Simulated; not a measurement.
# CaO2, Hartree-Fock: a self-consistent calculation at fixed positions

Program: an electronic-structure code (development build), plane waves with its own PAW datasets. The cell is a known structure type with other elements put in, at an estimated volume. It was generated, and needn't be a real material.

## Input

Lengths are in Å, energies in eV and positions fractional. Keys for the starting density, mixing and convergence are left out.

```yaml
crystal:
  lattice:
    - [0.0, 2.807604, 2.807604]
    - [2.807604, 0.0, 2.807604]
    - [2.807604, 2.807604, 0.0]
  atoms:
    - { symbol: Ca, position: [0.0, 0.0, 0.0] }
    - { symbol: O, position: [0.25, 0.25, 0.25] }
    - { symbol: O, position: [0.75, 0.75, 0.75] }
kpoints:
  mp_grid: { grid: [3, 3, 3], shift: [0, 0, 0] }
magnetization:
  spin_polarized: false
scf:
  occupations: { method: fermi_dirac, width: 0.0105 }
hamiltonian:
  pseudopotentials: { kind: paw }
  xc: hf
basis:
  ecutwfc: 420
```

## Result

The hybrid ran on the mesh above. Its free energy and density were then corrected to a 6×6×6 mesh, by adding the change that a PBE run showed between the two meshes.

- Free energy: -2909.5067 eV per cell, -969.8356 eV per atom (its zero depends on the PAW datasets)
- Valence electrons: 22
- k-points at the start of the run: 4
- Spin: not polarised

Electrons near each atom are the smooth valence density's integral over a sphere (radii in Å: Ca 1.40, O 0.95). The spheres may overlap, only waves up to 11 Å⁻¹ are summed, and the values aren't ionic charges.

| Atom | Electrons |
|---|---|
| Ca 1 | 8.45 |
| O 2 | 5.41 |
| O 3 | 5.41 |

Long-wave Fourier components of the smooth valence density, as the integral over the cell of the density times exp(-iG·r), in electrons:

| h k l | d, Å | Re | Im |
|---|---|---|---|
| 0 0 1 | 3.242 | 5.95 | 0.00 |
| 0 1 0 | 3.242 | 5.95 | 0.00 |
| 1 0 0 | 3.242 | 5.95 | 0.00 |
| 1 1 1 | 3.242 | 5.95 | 0.00 |
| 0 1 1 | 2.808 | -3.15 | 0.00 |
| 1 0 1 | 2.808 | -3.15 | 0.00 |
| 1 1 0 | 2.808 | -3.15 | 0.00 |
| 0 1 -1 | 1.985 | 9.30 | 0.00 |
| 1 0 -1 | 1.985 | 9.30 | 0.00 |
| 1 1 2 | 1.985 | 9.30 | 0.00 |
| 1 2 1 | 1.985 | 9.30 | 0.00 |
| 1 -1 0 | 1.985 | 9.30 | 0.00 |
| 2 1 1 | 1.985 | 9.30 | 0.00 |
| 0 1 2 | 1.693 | 2.67 | 0.00 |

A later search on this cell and these settings reached a state 1616 meV per atom lower, so the state above isn't the ground state.
